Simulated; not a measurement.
# Ga2Se4Cd, r2SCAN: a self-consistent calculation at fixed positions

Program: an electronic-structure code (development build), plane waves with its own PAW datasets. The cell is a known structure type with other elements put in, at an estimated volume. It was generated, and needn't be a real material.

## Input

Lengths are in Å, energies in eV and positions fractional. Keys for the starting density, mixing and convergence are left out.

```yaml
crystal:
  lattice:
    - [0.0, 5.772803, 0.0]
    - [5.772803, 0.0, 0.0]
    - [2.886401, 2.886401, -5.444516]
  atoms:
    - { symbol: Ga, position: [0.75, 0.25, 0.5] }
    - { symbol: Se, position: [0.375, 0.375, 0.75] }
    - { symbol: Se, position: [0.625, 0.125, 0.25] }
    - { symbol: Se, position: [0.875, 0.875, 0.75] }
    - { symbol: Se, position: [0.125, 0.625, 0.25] }
    - { symbol: Ga, position: [0.5, 0.5, 0.0] }
    - { symbol: Cd, position: [0.0, 0.0, 0.0] }
kpoints:
  mp_grid: { grid: [4, 4, 4], shift: [0.0, 0.0, 0.5] }
magnetization:
  spin_polarized: false
scf:
  occupations: { method: fermi_dirac }
  lower_state_search: "off"
hamiltonian:
  pseudopotentials: { kind: paw }
  xc: r2scan
basis:
  ecutwfc: 500
```

## Result

- Free energy: -37765.6930 eV per cell, -5395.0990 eV per atom (its zero depends on the PAW datasets)
- Energy extrapolated to zero smearing: -37765.6930 eV per cell
- Valence electrons: 110
- k-points at the start of the run: 12
- Spin: not polarised

Electrons near each atom are the smooth valence density's integral over a sphere (radii in Å: Ga 1.40, Se 1.40, Cd 1.40). The spheres may overlap, only waves up to 11 Å⁻¹ are summed, and the values aren't ionic charges.

| Atom | Electrons |
|---|---|
| Ga 1 | 12.03 |
| Se 2 | 15.13 |
| Se 3 | 15.13 |
| Se 4 | 15.13 |
| Se 5 | 15.13 |
| Ga 6 | 12.01 |
| Cd 7 | 19.03 |

Long-wave Fourier components of the smooth valence density, as its integral over the cell times exp(-iG·r), in electrons:

| h k l | d, Å | Re | Im |
|---|---|---|---|
| 0 0 1 | 5.444 | 17.3 | 0.00 |
| 0 1 0 | 5.100 | 5.98 | -11.0 |
| 0 1 1 | 5.100 | 5.98 | 11.0 |
| 1 0 0 | 5.100 | 5.98 | 11.0 |
| 1 0 1 | 5.100 | 5.98 | -11.0 |
| 1 1 1 | 4.082 | 15.6 | 0.00 |
| 1 -1 0 | 4.082 | 15.6 | 0.00 |
| 1 1 0 | 3.266 | 33.0 | 46.0 |
| 1 1 2 | 3.266 | 33.0 | -46.0 |
| 1 -1 1 | 3.266 | 33.0 | 46.0 |
| 1 -1 -1 | 3.266 | 33.0 | -46.0 |
| 0 1 2 | 3.073 | 4.59 | -8.97 |
| 0 1 -1 | 3.073 | 4.59 | 8.97 |
| 1 0 2 | 3.073 | 4.59 | 8.97 |

This state isn't known to be the ground state.
